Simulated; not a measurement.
# V6Eu2, PBE: a self-consistent calculation at fixed positions

Program: an electronic-structure code (development build), plane waves with its own PAW datasets. The cell is a known structure type with other elements put in, at an estimated volume. It was generated, and needn't be a real material.

## Input

Lengths are in Å, energies in eV and positions fractional. Keys for the starting density, mixing and convergence are left out.

```yaml
crystal:
  lattice:
    - [5.414641, 0.0, 0.0]
    - [0.0, 5.414641, 0.0]
    - [0.0, 0.0, 5.414641]
  atoms:
    - { symbol: V, position: [0.25, 0.0, 0.5] }
    - { symbol: V, position: [0.5, 0.75, 0.0] }
    - { symbol: V, position: [0.75, 0.0, 0.5] }
    - { symbol: V, position: [0.5, 0.25, 0.0] }
    - { symbol: V, position: [0.0, 0.5, 0.75] }
    - { symbol: V, position: [0.0, 0.5, 0.25] }
    - { symbol: Eu, position: [0.0, 0.0, 0.0] }
    - { symbol: Eu, position: [0.5, 0.5, 0.5] }
kpoints:
  mp_grid: { grid: [4, 4, 4], shift: [0.0, 0.0, 0.0] }
magnetization:
  spin_polarized: false
scf:
  occupations: { method: fermi_dirac }
  lower_state_search: "off"
hamiltonian:
  pseudopotentials: { kind: paw }
  xc: pbe
basis:
  ecutwfc: 420
```

## Result

- Free energy: -34989.0551 eV per cell, -4373.6319 eV per atom (its zero depends on the PAW datasets)
- Energy extrapolated to zero smearing: -34988.3469 eV per cell
- Valence electrons: 112
- k-points at the start of the run: 10
- Spin: not polarised

Electrons near each atom are the smooth valence density's integral over a sphere (radii in Å: V 1.40, Eu 1.40). The spheres may overlap, only waves up to 11 Å⁻¹ are summed, and the values aren't ionic charges.

| Atom | Electrons |
|---|---|
| V 1 | 11.91 |
| V 2 | 11.91 |
| V 3 | 11.91 |
| V 4 | 11.91 |
| V 5 | 11.91 |
| V 6 | 11.91 |
| Eu 7 | 15.00 |
| Eu 8 | 15.00 |

Long-wave Fourier components of the smooth valence density, as its integral over the cell times exp(-iG·r), in electrons:

| h k l | d, Å | Re | Im |
|---|---|---|---|
| 0 1 1 | 3.829 | 3.87 | 0.00 |
| 0 1 -1 | 3.829 | 3.87 | 0.00 |
| 1 0 1 | 3.829 | 3.87 | 0.00 |
| 1 0 -1 | 3.829 | 3.87 | 0.00 |
| 1 1 0 | 3.829 | 3.87 | 0.00 |
| 1 -1 0 | 3.829 | 3.87 | 0.00 |
| 0 0 2 | 2.707 | 32.8 | 0.00 |
| 0 2 0 | 2.707 | 32.8 | 0.00 |
| 2 0 0 | 2.707 | 32.8 | 0.00 |
| 0 1 2 | 2.421 | 27.6 | 0.00 |
| 0 1 -2 | 2.421 | 27.6 | 0.00 |
| 0 2 1 | 2.421 | -27.6 | 0.00 |
| 0 2 -1 | 2.421 | -27.6 | 0.00 |
| 1 0 2 | 2.421 | -27.6 | 0.00 |

This state isn't known to be the ground state.
